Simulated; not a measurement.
# BeAsAuLi2B, r2SCAN: a self-consistent calculation at fixed positions

Program: an electronic-structure code (development build), plane waves with its own PAW datasets. The cell is a stack of two films. It was generated, and needn't be a real material.

## Input

Lengths are in Å, energies in eV and positions fractional. Keys for the starting density, mixing and convergence are left out.

```yaml
crystal:
  lattice:
    - [3.742924, 0.032864, -0.021171]
    - [1.899923, 3.348467, -0.042882]
    - [-0.040018, -0.070491, 7.404071]
  atoms:
    - { symbol: Be, position: [0.651757, 0.536184, 0.08648] }
    - { symbol: As, position: [0.311943, 0.179738, 0.265899] }
    - { symbol: Au, position: [0.490892, 0.249575, 0.623083] }
    - { symbol: Li, position: [0.182848, 0.898272, 0.488663] }
    - { symbol: B, position: [0.854626, 0.558775, 0.747132] }
    - { symbol: Li, position: [0.143801, 0.897433, 0.884875] }
kpoints:
  mp_grid: { grid: [6, 5, 3], shift: [0.5, 0.0, 0.0] }
magnetization:
  spin_polarized: false
scf:
  occupations: { method: fermi_dirac, width: 0.0603 }
  lower_state_search: "off"
hamiltonian:
  pseudopotentials: { kind: paw }
  xc: r2scan
basis:
  ecutwfc: 500
```

## Result

- Free energy: -18685.9605 eV per cell, -3114.3267 eV per atom (its zero depends on the PAW datasets)
- Energy extrapolated to zero smearing: -18685.9430 eV per cell
- Valence electrons: 45
- k-points at the start of the run: 45
- Spin: not polarised

Electrons near each atom are the smooth valence density's integral over a sphere (radii in Å: Be 1.31, As 1.40, Au 1.40, Li 1.40, B 1.15). The spheres may overlap, only waves up to 11 Å⁻¹ are summed, and the values aren't ionic charges.

| Atom | Electrons |
|---|---|
| Be 1 | 1.44 |
| As 2 | 14.01 |
| Au 3 | 18.00 |
| Li 4 | 3.45 |
| B 5 | 2.41 |
| Li 6 | 2.83 |

Long-wave Fourier components of the smooth valence density, as its integral over the cell times exp(-iG·r), in electrons:

| h k l | d, Å | Re | Im |
|---|---|---|---|
| 0 0 1 | 7.403 | -13.2 | 1.68 |
| 0 0 2 | 3.701 | -9.92 | -9.81 |
| 0 1 0 | 3.331 | 5.70 | -19.4 |
| 1 1 0 | 3.287 | -8.93 | 9.17 |
| 1 0 0 | 3.239 | -13.9 | -12.1 |
| 0 1 -1 | 3.060 | 0.68 | 13.7 |
| 1 1 -1 | 3.026 | 9.42 | -17.6 |
| 0 1 1 | 3.016 | -3.16 | 4.75 |
| 1 1 1 | 2.983 | -6.68 | 1.34 |
| 1 0 -1 | 2.968 | 17.2 | 5.05 |
| 1 0 1 | 2.967 | -0.22 | -0.36 |
| 0 1 -2 | 2.500 | 7.69 | 5.93 |
| 1 1 -2 | 2.481 | 0.65 | -0.43 |
| 0 0 3 | 2.468 | 6.40 | 15.3 |

This state isn't known to be the ground state.
